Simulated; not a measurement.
# Na2Fe2O4, PBE: a self-consistent calculation at fixed positions

Program: an electronic-structure code (development build), plane waves with its own PAW datasets. The cell matches entry 1010644 of the Crystallography Open Database, at 0.966 times its volume per atom.

## Input

Lengths are in Å, energies in eV and positions fractional. Keys for the starting density, mixing and convergence are left out.

```yaml
crystal:
  lattice:
    - [10.2448488, 2.87294426, 0.0]
    - [0.80565912, -2.87294426, 0.0]
    - [4.71959484, 1.32351083, 2.54992941]
  atoms:
    - { symbol: Na, position: [0.0, 0.0, 0.0] }
    - { symbol: Na, position: [0.5, 0.5, 0.0] }
    - { symbol: Fe, position: [0.0, 0.5, 0.5] }
    - { symbol: Fe, position: [0.5, 0.0, 0.5] }
    - { symbol: O, position: [0.222, 0.0, 0.222] }
    - { symbol: O, position: [0.722, 0.5, 0.222] }
    - { symbol: O, position: [0.278, 0.5, 0.778] }
    - { symbol: O, position: [0.778, 0.0, 0.778] }
kpoints:
  mp_grid: { grid: [4, 6, 7], shift: [0.0, 0.0, 0.0] }
magnetization:
  spin_polarized: true
scf:
  occupations: { method: fermi_dirac }
hamiltonian:
  pseudopotentials: { kind: paw }
  xc: pbe
basis:
  ecutwfc: 420
```

## Result

- Free energy: -14204.1842 eV per cell, -1775.5230 eV per atom (its zero depends on the PAW datasets)
- Energy extrapolated to zero smearing: -14204.0927 eV per cell
- Valence electrons: 74
- k-points at the start of the run: 60
- Spin: collinear
- Total spin moment of the cell: about 2.0 μB

Electrons near each atom are the smooth valence density's integral over a sphere (radii in Å: Na 1.40, Fe 1.40, O 0.95). The spheres may overlap, only waves up to 11 Å⁻¹ are summed, and the values aren't ionic charges. The spin moments are the program's own, from other spheres that don't overlap.

| Atom | Electrons | Spin moment, μB |
|---|---|---|
| Na 1 | 8.42 | 0.00 |
| Na 2 | 8.42 | 0.00 |
| Fe 3 | 16.88 | 0.83 |
| Fe 4 | 16.88 | 0.83 |
| O 5 | 5.72 | 0.03 |
| O 6 | 5.72 | 0.03 |
| O 7 | 5.72 | 0.03 |
| O 8 | 5.72 | 0.03 |

Long-wave Fourier components of the smooth valence density, as its integral over the cell times exp(-iG·r), in electrons:

| h k l | d, Å | Re | Im |
|---|---|---|---|
| 2 0 1 | 5.250 | -23.4 | 0.00 |
| 4 0 2 | 2.625 | 25.1 | 0.00 |
| 1 1 0 | 2.550 | -5.44 | 0.00 |
| 1 -1 0 | 2.550 | -5.44 | 0.00 |
| 0 0 1 | 2.550 | -5.44 | 0.00 |
| 2 0 0 | 2.455 | 17.8 | 0.00 |
| 1 1 1 | 2.455 | 17.8 | 0.00 |
| 1 -1 1 | 2.455 | 17.8 | 0.00 |
| 3 1 1 | 2.160 | 39.5 | 0.00 |
| 3 -1 1 | 2.160 | 39.5 | 0.00 |
| 2 0 2 | 2.160 | 39.5 | 0.00 |
| 4 0 1 | 1.998 | 3.01 | 0.00 |
| 3 1 2 | 1.998 | 3.01 | 0.00 |
| 3 -1 2 | 1.998 | 3.01 | 0.00 |

This state isn't known to be the ground state.
